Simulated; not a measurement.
# Ce2VN3, PBE +U with spin-orbit coupling: a self-consistent calculation at fixed positions

Program: an electronic-structure code (development build), plane waves with its own PAW datasets. The cell is a known structure type with other elements put in, at an estimated volume. It was generated, and needn't be a real material.

## Input

Lengths are in Å, energies in eV and positions fractional. Keys for the starting density, mixing and convergence are left out.

```yaml
crystal:
  lattice:
    - [0.0, 3.414521, 0.0]
    - [3.717303, 0.0, 0.0]
    - [1.858651, 1.707261, -6.175827]
  atoms:
    - { symbol: Ce, position: [0.35332, 0.35332, 0.29336], spin: 1, spin_axis: [0.27859, 0.2559, -0.92569] }
    - { symbol: Ce, position: [0.64668, 0.64668, 0.70664], spin: 1, spin_axis: [0.27859, 0.2559, -0.92569] }
    - { symbol: V, position: [0.0, 0.0, 0.0], spin: 2, spin_axis: [0.27859, 0.2559, -0.92569] }
    - { symbol: "N", position: [0.0, 0.5, 0.0] }
    - { symbol: "N", position: [0.1638, 0.1638, 0.6724] }
    - { symbol: "N", position: [0.8362, 0.8362, 0.3276] }
kpoints:
  mp_grid: { grid: [6, 5, 3], shift: [0.5, 0.5, 0.0] }
magnetization:
  noncollinear: true
  spin_orbit: true
scf:
  occupations: { method: gaussian, width: 0.181 }
hamiltonian:
  pseudopotentials: { kind: paw_fr }
  xc: pbe
  hubbard:
    sites:
      - { species: Ce, l: f, u_eff: 5.75 }
      - { species: V, l: d, u_eff: 3.69 }
    projectors: all-electron-ortho-atomic
basis:
  ecutwfc: 420
```

## Result

- Free energy: -17228.2191 eV per cell, -2871.3698 eV per atom (its zero depends on the PAW datasets)
- Energy extrapolated to zero smearing: -17228.2167 eV per cell
- Valence electrons: 52
- k-points at the start of the run: 45
- Spin: spinor wavefunctions
- Total spin moment of the cell: about (0.0, 1.1, 0.0) μB

Electrons near each atom are the smooth valence density's integral over a sphere (radii in Å: Ce 1.40, V 1.40, N 1.02). The spheres may overlap, only waves up to 11 Å⁻¹ are summed, and the values aren't ionic charges. The spin moments are the program's own, under a smooth weight round each atom that overlaps its neighbours', so an atom can show some of a neighbour's spin and they needn't add up to the total.

| Atom | Electrons | Spin moment (x, y, z), μB |
|---|---|---|
| Ce 1 | 9.59 | -0.02, 0.28, 0.00 |
| Ce 2 | 9.59 | -0.02, 0.28, 0.00 |
| V 3 | 13.24 | 0.01, 0.46, 0.00 |
| N 4 | 5.15 | 0.00, 0.03, 0.00 |
| N 5 | 4.94 | 0.00, 0.00, 0.00 |
| N 6 | 4.94 | 0.00, 0.00, 0.00 |

Eigenvalues of the Hubbard occupation matrices (spin and orbital together):

- Ce 1 4f: 0.01 0.01 0.01 0.01 0.01 0.01 0.01 0.01 0.01 0.02 0.02 0.02 0.02 0.94
- Ce 2 4f: 0.01 0.01 0.01 0.01 0.01 0.01 0.01 0.01 0.01 0.02 0.02 0.02 0.02 0.94
- V 3 3d: 0.13 0.16 0.18 0.21 0.23 0.25 0.39 0.41 0.75 0.77

Long-wave Fourier components of the smooth valence density, as its integral over the cell times exp(-iG·r), in electrons:

| h k l | d, Å | Re | Im |
|---|---|---|---|
| 0 0 1 | 6.176 | 6.68 | 0.00 |
| 0 1 0 | 3.560 | 2.18 | 0.00 |
| 0 1 1 | 3.560 | 2.18 | 0.00 |
| 1 0 1 | 3.291 | 9.84 | 0.00 |
| 1 0 0 | 3.291 | 9.84 | 0.00 |
| 0 0 2 | 3.088 | -0.32 | 0.00 |
| 0 1 -1 | 2.759 | 5.43 | 0.00 |
| 0 1 2 | 2.759 | 5.43 | 0.00 |
| 1 0 2 | 2.628 | 11.1 | 0.00 |
| 1 0 -1 | 2.628 | 11.1 | 0.00 |
| 1 1 1 | 2.515 | 16.7 | 0.00 |
| 1 -1 0 | 2.515 | 16.7 | 0.00 |
| 1 -1 1 | 2.329 | -0.02 | 0.00 |
| 1 1 2 | 2.329 | -0.02 | 0.00 |

This state isn't known to be the ground state. An open f shell has many self-consistent states, and a run often ends in a higher one.
